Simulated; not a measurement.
# Ru2F6, PBEsol with spin-orbit coupling: a self-consistent calculation at fixed positions

Program: an electronic-structure code (development build), plane waves with its own PAW datasets. The cell is strained, with displaced atoms. It was generated, and needn't be a real material.

## Input

Lengths are in Å, energies in eV and positions fractional. Keys for the starting density, mixing and convergence are left out.

```yaml
crystal:
  lattice:
    - [0.07394, -2.904422, 4.009654]
    - [2.259414, -1.665998, -3.959331]
    - [3.185248, 1.620335, 4.025642]
  atoms:
    - { symbol: Ru, position: [0.999985, 0.977141, 0.010414], spin: 2, spin_axis: [0.59172, 0.30101, 0.74784] }
    - { symbol: Ru, position: [0.536599, 0.526562, 0.481435], spin: 2, spin_axis: [0.59172, 0.30101, 0.74784] }
    - { symbol: F, position: [0.385706, 0.893266, 0.721898] }
    - { symbol: F, position: [0.082091, 0.24835, 0.763396] }
    - { symbol: F, position: [0.746336, 0.618202, 0.722626] }
    - { symbol: F, position: [0.612184, 0.089119, 0.241183] }
    - { symbol: F, position: [0.862544, 0.753674, 0.302964] }
    - { symbol: F, position: [0.28667, 0.401909, 0.227909] }
kpoints:
  mp_grid: { grid: [4, 4, 4], shift: [0.5, 0.0, 0.5] }
magnetization:
  noncollinear: true
  spin_orbit: true
scf:
  occupations: { method: fermi_dirac, width: 0.0245 }
hamiltonian:
  pseudopotentials: { kind: paw_fr }
  xc: pbesol
basis:
  ecutwfc: 420
```

## Result

- Free energy: -16431.8910 eV per cell, -2053.9864 eV per atom (its zero depends on the PAW datasets)
- Energy extrapolated to zero smearing: -16431.8890 eV per cell
- Valence electrons: 74
- k-points at the start of the run: 64
- Spin: spinor wavefunctions
- Total spin moment of the cell: about (1.7, 0.6, 0.8) μB

Electrons near each atom are the smooth valence density's integral over a sphere (radii in Å: Ru 1.40, F 0.96). The spheres may overlap, only waves up to 11 Å⁻¹ are summed, and the values aren't ionic charges. The spin moments are the program's own, under a smooth weight round each atom that overlaps its neighbours', so an atom can show some of a neighbour's spin and they needn't add up to the total.

| Atom | Electrons | Spin moment (x, y, z), μB |
|---|---|---|
| Ru 1 | 15.33 | 0.49, 0.21, 0.23 |
| Ru 2 | 16.57 | 0.67, 0.21, 0.33 |
| F 3 | 6.76 | 0.12, 0.05, 0.06 |
| F 4 | 6.65 | 0.06, 0.02, 0.03 |
| F 5 | 6.80 | 0.14, 0.05, 0.07 |
| F 6 | 6.72 | 0.09, 0.03, 0.04 |
| F 7 | 6.97 | 0.23, 0.08, 0.11 |
| F 8 | 6.71 | 0.10, 0.03, 0.05 |

Long-wave Fourier components of the smooth valence density, as its integral over the cell times exp(-iG·r), in electrons:

| h k l | d, Å | Re | Im |
|---|---|---|---|
| 0 0 1 | 4.618 | -2.35 | -1.97 |
| 1 0 0 | 4.214 | -1.18 | 4.38 |
| 0 1 0 | 4.130 | 0.76 | 4.67 |
| 1 -1 1 | 3.994 | -0.20 | -1.62 |
| 1 0 1 | 3.715 | 24.9 | -1.70 |
| 0 1 -1 | 3.673 | 23.4 | -5.17 |
| 1 -1 0 | 3.583 | 25.7 | -0.57 |
| 1 0 -1 | 2.732 | 13.7 | -7.16 |
| 0 1 1 | 2.703 | 14.5 | -3.58 |
| 1 -1 2 | 2.661 | 14.6 | -0.10 |
| 1 1 0 | 2.565 | 2.16 | -2.33 |
| 2 -1 1 | 2.471 | -2.49 | -4.04 |
| 1 -2 1 | 2.425 | 4.50 | -1.03 |
| 1 0 2 | 2.341 | -0.63 | 2.75 |

This state isn't known to be the ground state.
